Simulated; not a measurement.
# Rb2Br2, PBE: a self-consistent calculation at fixed positions

Program: an electronic-structure code (development build), plane waves with its own PAW datasets. The cell is strained, with displaced atoms. It was generated, and needn't be a real material.

## Input

Lengths are in Å, energies in eV and positions fractional. Keys for the starting density, mixing and convergence are left out.

```yaml
crystal:
  lattice:
    - [-3.329234, -0.066797, 3.408124]
    - [3.269711, -0.046069, 3.3486]
    - [0.020728, 6.85013, -0.112866]
  atoms:
    - { symbol: Rb, position: [0.037666, 0.001499, 0.025144] }
    - { symbol: Rb, position: [0.497363, 0.48803, 0.490615] }
    - { symbol: Br, position: [0.038035, 0.98527, 0.485431] }
    - { symbol: Br, position: [0.507127, 0.479279, 0.976975] }
kpoints:
  mp_grid: { grid: [4, 4, 3], shift: [0.0, 0.0, 0.5] }
magnetization:
  spin_polarized: false
scf:
  occupations: { method: fermi_dirac }
  lower_state_search: "off"
hamiltonian:
  pseudopotentials: { kind: paw }
  xc: pbe
basis:
  ecutwfc: 420
```

## Result

- Free energy: -12107.8860 eV per cell, -3026.9715 eV per atom (its zero depends on the PAW datasets)
- Energy extrapolated to zero smearing: -12107.8860 eV per cell
- Valence electrons: 32
- k-points at the start of the run: 26
- Spin: not polarised

Electrons near each atom are the smooth valence density's integral over a sphere (radii in Å: Rb 1.40, Br 1.40). The spheres may overlap, only waves up to 11 Å⁻¹ are summed, and the values aren't ionic charges.

| Atom | Electrons |
|---|---|
| Rb 1 | 7.48 |
| Rb 2 | 7.48 |
| Br 3 | 6.13 |
| Br 4 | 6.12 |

Long-wave Fourier components of the smooth valence density, as its integral over the cell times exp(-iG·r), in electrons:

| h k l | d, Å | Re | Im |
|---|---|---|---|
| 0 0 1 | 6.847 | -0.11 | -1.28 |
| 1 0 0 | 4.762 | -0.32 | -2.57 |
| 0 1 0 | 4.678 | 0.04 | -0.72 |
| 1 0 -1 | 3.961 | 2.69 | 1.56 |
| 0 1 -1 | 3.897 | 2.35 | 0.96 |
| 1 0 1 | 3.860 | 2.06 | -1.48 |
| 0 1 1 | 3.829 | 2.54 | -2.08 |
| 0 0 2 | 3.424 | 16.5 | 0.78 |
| 1 1 0 | 3.377 | 16.5 | -0.95 |
| 1 -1 0 | 3.299 | 15.9 | -3.06 |
| 1 1 -1 | 3.069 | 0.07 | 0.06 |
| 1 1 1 | 2.989 | -0.36 | -1.46 |
| 1 -1 -1 | 2.979 | 0.13 | 0.52 |
| 1 -1 1 | 2.965 | -0.23 | -0.98 |

This state isn't known to be the ground state.
